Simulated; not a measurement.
# AgSc, PBE with spin-orbit coupling: a self-consistent calculation at fixed positions

Program: an electronic-structure code (development build), plane waves with its own PAW datasets. The cell is a known structure type with other elements put in, at an estimated volume. It was generated, and needn't be a real material.

## Input

Lengths are in Å, energies in eV and positions fractional. Keys for the starting density, mixing and convergence are left out.

```yaml
crystal:
  lattice:
    - [3.400314, 0.0, 0.0]
    - [0.0, 3.400314, 0.0]
    - [0.0, 0.0, 3.400314]
  atoms:
    - { symbol: Ag, position: [0.0, 0.0, 0.0] }
    - { symbol: Sc, position: [0.5, 0.5, 0.5] }
kpoints:
  mp_grid: { grid: [5, 5, 5], shift: [0.0, 0.0, 0.0] }
magnetization:
  noncollinear: true
  spin_orbit: true
scf:
  occupations: { method: gaussian, width: 0.0126 }
hamiltonian:
  pseudopotentials: { kind: paw_fr }
  xc: pbe
basis:
  ecutwfc: 420
```

## Result

- Free energy: -9729.3684 eV per cell, -4864.6842 eV per atom (its zero depends on the PAW datasets)
- Energy extrapolated to zero smearing: -9729.3680 eV per cell
- Valence electrons: 30
- k-points at the start of the run: 10
- Spin: spinor wavefunctions, with every site's spin moment under 0.01 μB

Electrons near each atom are the smooth valence density's integral over a sphere (radii in Å: Ag 1.40, Sc 1.40). The spheres may overlap, only waves up to 11 Å⁻¹ are summed, and the values aren't ionic charges.

| Atom | Electrons |
|---|---|
| Ag 1 | 18.20 |
| Sc 2 | 9.47 |

Long-wave Fourier components of the smooth valence density, as its integral over the cell times exp(-iG·r), in electrons:

| h k l | d, Å | Re | Im |
|---|---|---|---|
| 0 0 1 | 3.400 | 6.81 | 0.00 |
| 0 1 0 | 3.400 | 6.81 | 0.00 |
| 1 0 0 | 3.400 | 6.81 | 0.00 |
| 0 1 1 | 2.404 | 15.4 | 0.00 |
| 0 1 -1 | 2.404 | 15.4 | 0.00 |
| 1 0 1 | 2.404 | 15.4 | 0.00 |
| 1 0 -1 | 2.404 | 15.4 | 0.00 |
| 1 1 0 | 2.404 | 15.4 | 0.00 |
| 1 -1 0 | 2.404 | 15.4 | 0.00 |
| 1 1 1 | 1.963 | 4.01 | 0.00 |
| 1 1 -1 | 1.963 | 4.01 | 0.00 |
| 1 -1 1 | 1.963 | 4.01 | 0.00 |
| 1 -1 -1 | 1.963 | 4.01 | 0.00 |
| 0 0 2 | 1.700 | 9.55 | 0.00 |

This state isn't known to be the ground state.
